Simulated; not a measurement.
# Pt4F24Zn4, PBE: a self-consistent calculation at fixed positions

Program: an electronic-structure code (development build), plane waves with its own PAW datasets. The cell is a slab in vacuum. It was generated, and needn't be a real material.

## Input

Lengths are in Å, energies in eV and positions fractional. Keys for the starting density, mixing and convergence are left out.

```yaml
crystal:
  lattice:
    - [4.961079, 0.0, 0.0]
    - [-0.253795, 5.527592, 0.0]
    - [0.0, 0.0, 31.52767852]
  atoms:
    - { symbol: Pt, position: [0.014187, 0.993088, 0.2718936] }
    - { symbol: Pt, position: [0.471261, 0.399472, 0.39199996] }
    - { symbol: Pt, position: [0.901698, 0.846391, 0.50811104] }
    - { symbol: Pt, position: [0.3155, 0.232266, 0.62238069] }
    - { symbol: F, position: [0.859916, 0.984824, 0.33850074] }
    - { symbol: F, position: [0.3033, 0.390843, 0.44301586] }
    - { symbol: F, position: [0.74433, 0.789364, 0.56687829] }
    - { symbol: F, position: [0.195621, 0.205961, 0.67989819] }
    - { symbol: F, position: [0.309868, 0.819126, 0.28881802] }
    - { symbol: F, position: [0.745462, 0.193845, 0.40804411] }
    - { symbol: F, position: [0.190907, 0.632585, 0.5185262] }
    - { symbol: F, position: [0.628246, 0.99703, 0.64200383] }
    - { symbol: F, position: [0.270376, 0.134131, 0.37675521] }
    - { symbol: F, position: [0.705156, 0.514563, 0.49792489] }
    - { symbol: F, position: [0.16148, 0.968908, 0.61590123] }
    - { symbol: F, position: [0.631636, 0.394042, 0.73039563] }
    - { symbol: F, position: [0.614664, 0.46505, 0.3382547] }
    - { symbol: F, position: [0.039265, 0.894958, 0.44659315] }
    - { symbol: F, position: [0.485936, 0.275041, 0.56585159] }
    - { symbol: F, position: [0.922991, 0.71756, 0.68847193] }
    - { symbol: F, position: [0.167675, 0.643162, 0.37507469] }
    - { symbol: F, position: [0.618285, 0.065573, 0.49525086] }
    - { symbol: F, position: [0.014665, 0.428128, 0.61370735] }
    - { symbol: F, position: [0.485339, 0.894447, 0.72541791] }
    - { symbol: F, position: [0.220712, 0.321393, 0.28505004] }
    - { symbol: F, position: [0.605816, 0.71218, 0.40295742] }
    - { symbol: F, position: [0.09464, 0.15938, 0.52120193] }
    - { symbol: F, position: [0.50245, 0.518439, 0.64025349] }
    - { symbol: Zn, position: [0.529043, 0.513803, 0.26960437] }
    - { symbol: Zn, position: [0.9555, 0.936457, 0.39418277] }
    - { symbol: Zn, position: [0.40688, 0.334518, 0.50704773] }
    - { symbol: Zn, position: [0.843341, 0.749067, 0.62141954] }
kpoints:
  mp_grid: { grid: [4, 3, 1], shift: [0.5, 0.5, 0.0] }
magnetization:
  spin_polarized: false
scf:
  occupations: { method: fermi_dirac }
  lower_state_search: "off"
hamiltonian:
  pseudopotentials: { kind: paw }
  xc: pbe
efield:
  axis: 3
  dipole_correction: true
  amplitude: 0.061
basis:
  ecutwfc: 420
```

## Result

- Free energy: -82735.3693 eV per cell, -2585.4803 eV per atom (its zero depends on the PAW datasets)
- Energy extrapolated to zero smearing: -82734.9685 eV per cell
- Valence electrons: 288
- k-points at the start of the run: 6
- Spin: not polarised

Electrons near each atom are the smooth valence density's integral over a sphere (radii in Å: Pt 1.40, F 0.96, Zn 1.40). The spheres may overlap, only waves up to 11 Å⁻¹ are summed, and the values aren't ionic charges.

| Atom | Electrons |
|---|---|
| Pt 1 | 16.79 |
| Pt 2 | 18.25 |
| Pt 3 | 17.17 |
| Pt 4 | 18.39 |
| F 5 | 6.68 |
| F 6 | 6.82 |
| F 7 | 6.73 |
| F 8 | 6.58 |
| F 9 | 6.71 |
| F 10 | 6.79 |
| F 11 | 6.73 |
| F 12 | 6.66 |
| F 13 | 6.85 |
| F 14 | 6.75 |
| F 15 | 7.07 |
| F 16 | 6.26 |
| F 17 | 6.75 |
| F 18 | 6.76 |
| F 19 | 6.74 |
| F 20 | 6.43 |
| F 21 | 6.65 |
| F 22 | 6.76 |
| F 23 | 6.73 |
| F 24 | 6.26 |
| F 25 | 6.69 |
| F 26 | 6.78 |
| F 27 | 6.74 |
| F 28 | 6.73 |
| Zn 29 | 11.07 |
| Zn 30 | 12.69 |
| Zn 31 | 12.48 |
| Zn 32 | 11.96 |

Long-wave Fourier components of the smooth valence density, as its integral over the cell times exp(-iG·r), in electrons:

| h k l | d, Å | Re | Im |
|---|---|---|---|
| 0 0 1 | 31.528 | -191 | -20.1 |
| 0 0 2 | 15.764 | 18.7 | 4.18 |
| 0 0 3 | 10.509 | 49.7 | 17.8 |
| 0 0 4 | 7.882 | -13.3 | -4.40 |
| 0 0 5 | 6.306 | -9.98 | -21.3 |
| 0 1 0 | 5.528 | 8.39 | -8.00 |
| 0 1 1 | 5.444 | -2.78 | 5.76 |
| 0 1 -1 | 5.444 | -5.64 | 8.20 |
| 0 0 6 | 5.255 | -4.21 | 9.67 |
| 0 1 2 | 5.216 | -2.78 | -6.14 |
| 0 1 -2 | 5.216 | -1.33 | 0.39 |
| 1 0 0 | 4.956 | -6.67 | -6.89 |
| 1 0 1 | 4.896 | -5.85 | -5.14 |
| 1 0 -1 | 4.896 | 9.49 | 8.12 |

This state isn't known to be the ground state.
